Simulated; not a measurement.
# FeF2, PBEsol: a self-consistent calculation at fixed positions

Program: an electronic-structure code (development build), plane waves with its own PAW datasets. The system is an isolated atom, molecule or cluster in a periodic box.

## Input

Lengths are in Å, energies in eV and positions fractional. Keys for the starting density, mixing and convergence are left out.

```yaml
crystal:
  lattice:
    - [14.674006, 0.0, 0.0]
    - [0.0, 14.674006, 0.0]
    - [0.0, 0.0, 14.674006]
  atoms:
    - { symbol: Fe, position: [0.5, 0.5, 0.5], spin: 4 }
    - { symbol: F, position: [0.5, 0.5, 0.626978742] }
    - { symbol: F, position: [0.5, 0.5, 0.373021258] }
kpoints:
  mp_grid: { grid: [1, 1, 1], shift: [0.0, 0.0, 0.0] }
magnetization:
  spin_polarized: true
scf:
  occupations: { method: methfessel_paxton, width: 0.0513 }
hamiltonian:
  pseudopotentials: { kind: paw }
  xc: pbesol
basis:
  ecutwfc: 420
```

## Result

- Free energy: -6047.1623 eV per cell, -2015.7208 eV per atom (its zero depends on the PAW datasets)
- Energy extrapolated to zero smearing: -6047.1623 eV per cell
- Valence electrons: 30
- k-points at the start of the run: 1
- Spin: collinear
- Total spin moment of the cell: about 4.0 μB

Electrons near each atom are the smooth valence density's integral over a sphere (radii in Å: Fe 1.40, F 0.96). The spheres may overlap, only waves up to 11 Å⁻¹ are summed, and the values aren't ionic charges. The spin moments are the program's own, from other spheres that don't overlap.

| Atom | Electrons | Spin moment, μB |
|---|---|---|
| Fe 1 | 15.35 | 3.00 |
| F 2 | 6.63 | 0.11 |
| F 3 | 6.63 | 0.11 |

Long-wave Fourier components of the smooth valence density, as its integral over the cell times exp(-iG·r), in electrons:

| h k l | d, Å | Re | Im |
|---|---|---|---|
| 0 0 1 | 14.674 | -25.2 | 0.00 |
| 0 1 0 | 14.674 | -29.6 | 0.00 |
| 1 0 0 | 14.674 | -29.6 | 0.00 |
| 0 1 1 | 10.376 | 24.8 | 0.00 |
| 0 1 -1 | 10.376 | 24.8 | 0.00 |
| 1 0 1 | 10.376 | 24.8 | 0.00 |
| 1 0 -1 | 10.376 | 24.8 | 0.00 |
| 1 1 0 | 10.376 | 29.2 | 0.00 |
| 1 -1 0 | 10.376 | 29.2 | 0.00 |
| 1 1 1 | 8.472 | -24.5 | 0.00 |
| 1 1 -1 | 8.472 | -24.5 | 0.00 |
| 1 -1 1 | 8.472 | -24.5 | 0.00 |
| 1 -1 -1 | 8.472 | -24.5 | 0.00 |
| 0 0 2 | 7.337 | 14.0 | 0.00 |

This state isn't known to be the ground state.
